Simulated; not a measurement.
# Ge4Ir4Ce4, PBE: a self-consistent calculation at fixed positions

Program: an electronic-structure code (development build), plane waves with its own PAW datasets. The cell is a slab in vacuum. It was generated, and needn't be a real material.

## Input

Lengths are in Å, energies in eV and positions fractional. Keys for the starting density, mixing and convergence are left out.

```yaml
crystal:
  lattice:
    - [11.737944, 0.0, 0.0]
    - [0.077624, -7.833365, 0.0]
    - [0.0, 0.0, 11.058354]
  atoms:
    - { symbol: Ge, position: [0.209263, 0.402623, 0.07766] }
    - { symbol: Ge, position: [0.01987, 0.91659, 0.13688] }
    - { symbol: Ge, position: [0.694492, 0.089624, 0.117571] }
    - { symbol: Ge, position: [0.501783, 0.570819, 0.157442] }
    - { symbol: Ir, position: [0.659873, 0.43234, 0.039137] }
    - { symbol: Ir, position: [0.536453, 0.894303, 0.199804] }
    - { symbol: Ir, position: [0.145258, 0.103428, 0.045112] }
    - { symbol: Ir, position: [0.035697, 0.576627, 0.197822] }
    - { symbol: Ce, position: [0.757272, 0.706026, 0.179185] }
    - { symbol: Ce, position: [0.406367, 0.206605, 0.07289] }
    - { symbol: Ce, position: [0.261141, 0.811659, 0.186792] }
    - { symbol: Ce, position: [0.935142, 0.286903, 0.070868] }
kpoints:
  mp_grid: { grid: [2, 3, 1], shift: [0.5, 0.0, 0.0] }
magnetization:
  spin_polarized: false
scf:
  occupations: { method: fermi_dirac }
  lower_state_search: "off"
hamiltonian:
  pseudopotentials: { kind: paw }
  xc: pbe
basis:
  ecutwfc: 420
```

## Result

- Free energy: -91216.5052 eV per cell, -7601.3754 eV per atom (its zero depends on the PAW datasets)
- Energy extrapolated to zero smearing: -91215.8425 eV per cell
- Valence electrons: 172
- k-points at the start of the run: 3
- Spin: not polarised

Electrons near each atom are the smooth valence density's integral over a sphere (radii in Å: Ge 1.40, Ir 1.40, Ce 1.40). The spheres may overlap, only waves up to 11 Å⁻¹ are summed, and the values aren't ionic charges.

| Atom | Electrons |
|---|---|
| Ge 1 | 12.87 |
| Ge 2 | 12.97 |
| Ge 3 | 12.69 |
| Ge 4 | 12.82 |
| Ir 5 | 15.72 |
| Ir 6 | 15.76 |
| Ir 7 | 15.97 |
| Ir 8 | 15.67 |
| Ce 9 | 9.29 |
| Ce 10 | 9.29 |
| Ce 11 | 9.25 |
| Ce 12 | 9.31 |

Long-wave Fourier components of the smooth valence density, as the integral over the cell of the density times exp(-iG·r), in electrons:

| h k l | d, Å | Re | Im |
|---|---|---|---|
| 1 0 0 | 11.737 | 0.65 | -2.69 |
| 0 0 1 | 11.058 | 109 | -106 |
| 1 0 1 | 8.049 | 3.15 | -1.25 |
| 1 0 -1 | 8.049 | 2.80 | -5.17 |
| 0 1 0 | 7.833 | -2.04 | -1.81 |
| 1 1 0 | 6.546 | -2.52 | -9.28 |
| 1 -1 0 | 6.486 | 6.14 | -0.62 |
| 0 1 1 | 6.392 | 18.4 | -23.6 |
| 0 1 -1 | 6.392 | -22.9 | -21.8 |
| 2 0 0 | 5.869 | 12.7 | -41.7 |
| 1 1 1 | 5.633 | 7.87 | -1.90 |
| 1 1 -1 | 5.633 | 4.66 | -17.1 |
| 1 -1 1 | 5.595 | 21.9 | 1.71 |
| 1 -1 -1 | 5.595 | 9.15 | -11.4 |

This state isn't known to be the ground state. Spin polarisation was switched off, and a magnetic state may lie much lower.
